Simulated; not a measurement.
# Eu2O2, PBEsol +U: a self-consistent calculation at fixed positions

Program: an electronic-structure code (development build), plane waves with its own PAW datasets. The cell is a known structure type with other elements put in, at an estimated volume. It was generated, and needn't be a real material.

## Input

Lengths are in Å, energies in eV and positions fractional. Keys for the starting density, mixing and convergence are left out.

```yaml
crystal:
  lattice:
    - [5.11568048, 2.55784024, 2.55784024]
    - [2.55784024, 5.11568048, 2.55784024]
    - [2.55784024, 2.55784024, 5.11568048]
  atoms:
    - { symbol: Eu, position: [0.0, 0.0, 0.0], spin: 7.0 }
    - { symbol: Eu, position: [0.5, 0.5, 0.5], spin: 7.0 }
    - { symbol: O, position: [0.25, 0.25, 0.25] }
    - { symbol: O, position: [0.75, 0.75, 0.75] }
kpoints:
  mp_grid: { grid: [6, 6, 6], shift: [0.5, 0.5, 0.5] }
magnetization:
  spin_polarized: true
scf:
  occupations: { method: fermi_dirac, width: 0.0247 }
hamiltonian:
  pseudopotentials: { kind: paw }
  xc: pbesol
  hubbard:
    projectors: all-electron-ortho-atomic
    sites: [{ species: Eu, l: f, u_eff: 6.25 }]
basis:
  ecutwfc: 420
```

## Result

- Free energy: -18455.8871 eV per cell, -4613.9718 eV per atom (its zero depends on the PAW datasets)
- Energy extrapolated to zero smearing: -18455.8871 eV per cell
- Valence electrons: 46
- k-points at the start of the run: 28
- Spin: collinear
- Total spin moment of the cell: about 14.0 μB

Electrons near each atom are the smooth valence density's integral over a sphere (radii in Å: Eu 1.40, O 0.95). The spheres may overlap, only waves up to 11 Å⁻¹ are summed, and the values aren't ionic charges. The spin moments are the program's own, from other spheres that don't overlap.

| Atom | Electrons | Spin moment, μB |
|---|---|---|
| Eu 1 | 14.96 | 6.75 |
| Eu 2 | 14.96 | 6.75 |
| O 3 | 5.60 | -0.09 |
| O 4 | 5.60 | -0.09 |

Long-wave Fourier components of the smooth valence density, as its integral over the cell times exp(-iG·r), in electrons:

| h k l | d, Å | Re | Im |
|---|---|---|---|
| 0 1 1 | 2.954 | 10.4 | 0.00 |
| 2 2 2 | 2.954 | 10.4 | 0.00 |
| 1 0 1 | 2.954 | 10.4 | 0.00 |
| 1 1 0 | 2.954 | 10.4 | 0.00 |
| 1 2 1 | 2.558 | 25.0 | 0.00 |
| 1 1 2 | 2.558 | 25.0 | 0.00 |
| 2 1 1 | 2.558 | 25.0 | 0.00 |
| 2 3 3 | 1.809 | 15.1 | 0.00 |
| 1 0 -1 | 1.809 | 15.1 | 0.00 |
| 1 -1 0 | 1.809 | 15.1 | 0.00 |
| 3 2 3 | 1.809 | 15.1 | 0.00 |
| 3 3 2 | 1.809 | 15.1 | 0.00 |
| 0 1 -1 | 1.809 | 15.1 | 0.00 |
| 1 2 3 | 1.542 | 3.47 | 0.00 |

This state isn't known to be the ground state.
